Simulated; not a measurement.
# Fe, PBE: a self-consistent calculation at fixed positions

Program: an electronic-structure code (development build), plane waves with its own PAW datasets. The system is an isolated atom, molecule or cluster in a periodic box.

## Input

Lengths are in Å, energies in eV and positions fractional. Keys for the starting density, mixing and convergence are left out.

```yaml
crystal:
  lattice:
    - [7.908497, 0.0, 0.0]
    - [0.0, 8.547647, 0.0]
    - [0.0, 0.0, 7.838816]
  atoms:
    - { symbol: Fe, position: [0.596285, 0.125803, 0.891204] }
kpoints:
  mp_grid: { grid: [1, 1, 1], shift: [0.0, 0.0, 0.0] }
magnetization:
  spin_polarized: false
scf:
  occupations: { method: fermi_dirac }
  lower_state_search: "off"
hamiltonian:
  pseudopotentials: { kind: paw }
  xc: pbe
basis:
  ecutwfc: 420
```

## Result

- Free energy: -4473.0361 eV per cell, -4473.0361 eV per atom (its zero depends on the PAW datasets)
- Energy extrapolated to zero smearing: -4472.6551 eV per cell
- Valence electrons: 16
- k-points at the start of the run: 1
- Spin: not polarised

Electrons near each atom are the smooth valence density's integral over a sphere (radii in Å: Fe 1.40). The spheres may overlap, only waves up to 11 Å⁻¹ are summed, and the values aren't ionic charges.

| Atom | Electrons |
|---|---|
| Fe 1 | 14.78 |

Long-wave Fourier components of the smooth valence density, as its integral over the cell times exp(-iG·r), in electrons:

| h k l | d, Å | Re | Im |
|---|---|---|---|
| 0 1 0 | 8.548 | 10.7 | -10.8 |
| 1 0 0 | 7.909 | -12.3 | 8.54 |
| 0 0 1 | 7.839 | 11.6 | 9.48 |
| 1 1 0 | 5.805 | -2.50 | 14.1 |
| 1 -1 0 | 5.805 | -14.1 | -2.64 |
| 0 1 1 | 5.777 | 14.2 | -1.53 |
| 0 1 -1 | 5.777 | 1.38 | -14.2 |
| 1 0 1 | 5.567 | -14.1 | -1.11 |
| 1 0 -1 | 5.567 | -3.95 | 13.6 |
| 1 1 1 | 4.665 | -10.3 | 8.87 |
| 1 1 -1 | 4.665 | 6.61 | 11.9 |
| 1 -1 1 | 4.665 | -8.77 | -10.4 |
| 1 -1 -1 | 4.665 | -11.9 | 6.49 |
| 0 2 0 | 4.274 | -0.13 | -13.2 |

This state isn't known to be the ground state.
